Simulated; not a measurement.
# Rb2Br2F8, revPBE with spin-orbit coupling: a self-consistent calculation at fixed positions

Program: an electronic-structure code (development build), plane waves with its own PAW datasets. The cell is a known structure type with other elements put in, at an estimated volume. It was generated, and needn't be a real material.

## Input

Lengths are in Å, energies in eV and positions fractional. Keys for the starting density, mixing and convergence are left out.

```yaml
crystal:
  lattice:
    - [0.0, 6.750494, 0.0]
    - [5.476263, 0.0, 0.0]
    - [2.738131, 3.375247, -6.09384]
  atoms:
    - { symbol: Rb, position: [0.21714, 0.21714, 0.56572] }
    - { symbol: Rb, position: [0.78286, 0.78286, 0.43428] }
    - { symbol: Br, position: [0.5, 0.0, 0.0] }
    - { symbol: Br, position: [0.0, 0.5, 0.0] }
    - { symbol: F, position: [0.34482, 0.84482, 0.31036] }
    - { symbol: F, position: [0.65518, 0.15518, 0.68964] }
    - { symbol: F, position: [0.30439, 0.611, 0.778] }
    - { symbol: F, position: [0.91761, 0.611, 0.778] }
    - { symbol: F, position: [0.69561, 0.389, 0.222] }
    - { symbol: F, position: [0.08239, 0.389, 0.222] }
    - { symbol: F, position: [0.7777, 0.0, 0.0] }
    - { symbol: F, position: [0.2223, 0.0, 0.0] }
kpoints:
  mp_grid: { grid: [3, 4, 3], shift: [0.0, 0.5, 0.5] }
magnetization:
  noncollinear: true
  spin_orbit: true
scf:
  occupations: { method: fermi_dirac }
hamiltonian:
  pseudopotentials: { kind: paw_fr }
  xc: revpbe
basis:
  ecutwfc: 420
```

## Result

- Free energy: -18597.6447 eV per cell, -1549.8037 eV per atom (its zero depends on the PAW datasets)
- Energy extrapolated to zero smearing: -18597.6447 eV per cell
- Valence electrons: 88
- k-points at the start of the run: 12
- Spin: spinor wavefunctions, with every site's spin moment under 0.01 μB

Electrons near each atom are the smooth valence density's integral over a sphere (radii in Å: Rb 1.40, Br 1.40, F 0.96). The spheres may overlap, only waves up to 11 Å⁻¹ are summed, and the values aren't ionic charges.

| Atom | Electrons |
|---|---|
| Rb 1 | 7.44 |
| Rb 2 | 7.44 |
| Br 3 | 6.79 |
| Br 4 | 6.82 |
| F 5 | 6.69 |
| F 6 | 6.69 |
| F 7 | 6.70 |
| F 8 | 6.70 |
| F 9 | 6.70 |
| F 10 | 6.70 |
| F 11 | 6.70 |
| F 12 | 6.70 |

Long-wave Fourier components of the smooth valence density, as its integral over the cell times exp(-iG·r), in electrons:

| h k l | d, Å | Re | Im |
|---|---|---|---|
| 0 0 1 | 6.094 | 10.8 | 0.00 |
| 1 0 0 | 5.905 | 4.79 | 0.00 |
| 1 0 1 | 5.905 | 4.79 | 0.00 |
| 0 1 0 | 4.995 | 3.00 | 0.00 |
| 0 1 1 | 4.995 | 3.00 | 0.00 |
| 1 1 1 | 4.253 | -15.5 | 0.00 |
| 1 -1 0 | 4.253 | -15.5 | 0.00 |
| 1 1 0 | 3.487 | -10.5 | 0.00 |
| 1 1 2 | 3.487 | -10.5 | 0.00 |
| 1 -1 1 | 3.487 | -10.5 | 0.00 |
| 1 -1 -1 | 3.487 | -10.5 | 0.00 |
| 1 0 2 | 3.481 | 3.64 | 0.00 |
| 1 0 -1 | 3.481 | 3.64 | 0.00 |
| 2 0 1 | 3.375 | -0.84 | 0.00 |

This state isn't known to be the ground state.
